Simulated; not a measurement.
# Si, BLYP: a self-consistent calculation at fixed positions

Program: an electronic-structure code (development build), plane waves with its own PAW datasets. The system is an isolated atom, molecule or cluster in a periodic box.

## Input

Lengths are in Å, energies in eV and positions fractional. Keys for the starting density, mixing and convergence are left out.

```yaml
crystal:
  lattice:
    - [10.5627, 0.0, 0.0]
    - [0.0, 11.314605, 0.0]
    - [0.0, 0.0, 11.656637]
  atoms:
    - { symbol: Si, position: [0.55264, 0.693514, 0.795306] }
kpoints:
  mp_grid: { grid: [1, 1, 1], shift: [0.0, 0.0, 0.0] }
magnetization:
  spin_polarized: false
scf:
  occupations: { method: fermi_dirac, width: 0.0795 }
  lower_state_search: "off"
hamiltonian:
  pseudopotentials: { kind: paw }
  xc: blyp
basis:
  ecutwfc: 420
```

## Result

- Free energy: -635.1190 eV per cell, -635.1190 eV per atom (its zero depends on the PAW datasets)
- Energy extrapolated to zero smearing: -634.9672 eV per cell
- Valence electrons: 4
- k-points at the start of the run: 1
- Spin: not polarised

Electrons near each atom are the smooth valence density's integral over a sphere (radii in Å: Si 1.40). The spheres may overlap, only waves up to 11 Å⁻¹ are summed, and the values aren't ionic charges.

| Atom | Electrons |
|---|---|
| Si 1 | 2.54 |

Long-wave Fourier components of the smooth valence density, as its integral over the cell times exp(-iG·r), in electrons:

| h k l | d, Å | Re | Im |
|---|---|---|---|
| 0 0 1 | 11.657 | 1.02 | 3.47 |
| 0 1 0 | 11.315 | -1.25 | 3.37 |
| 1 0 0 | 10.563 | -3.35 | 1.15 |
| 0 1 1 | 8.119 | -3.25 | -0.23 |
| 0 1 -1 | 8.119 | 2.61 | 1.94 |
| 1 0 1 | 7.827 | -1.85 | -2.62 |
| 1 0 -1 | 7.827 | 0.15 | 3.21 |
| 1 1 0 | 7.721 | 0.08 | -3.19 |
| 1 -1 0 | 7.721 | 2.02 | 2.47 |
| 1 1 1 | 6.437 | 2.80 | -0.75 |
| 1 1 -1 | 6.437 | -2.76 | -0.88 |
| 1 -1 1 | 6.437 | -1.64 | 2.39 |
| 1 -1 -1 | 6.437 | 2.67 | -1.13 |
| 0 0 2 | 5.828 | -2.28 | 1.46 |

This state isn't known to be the ground state.
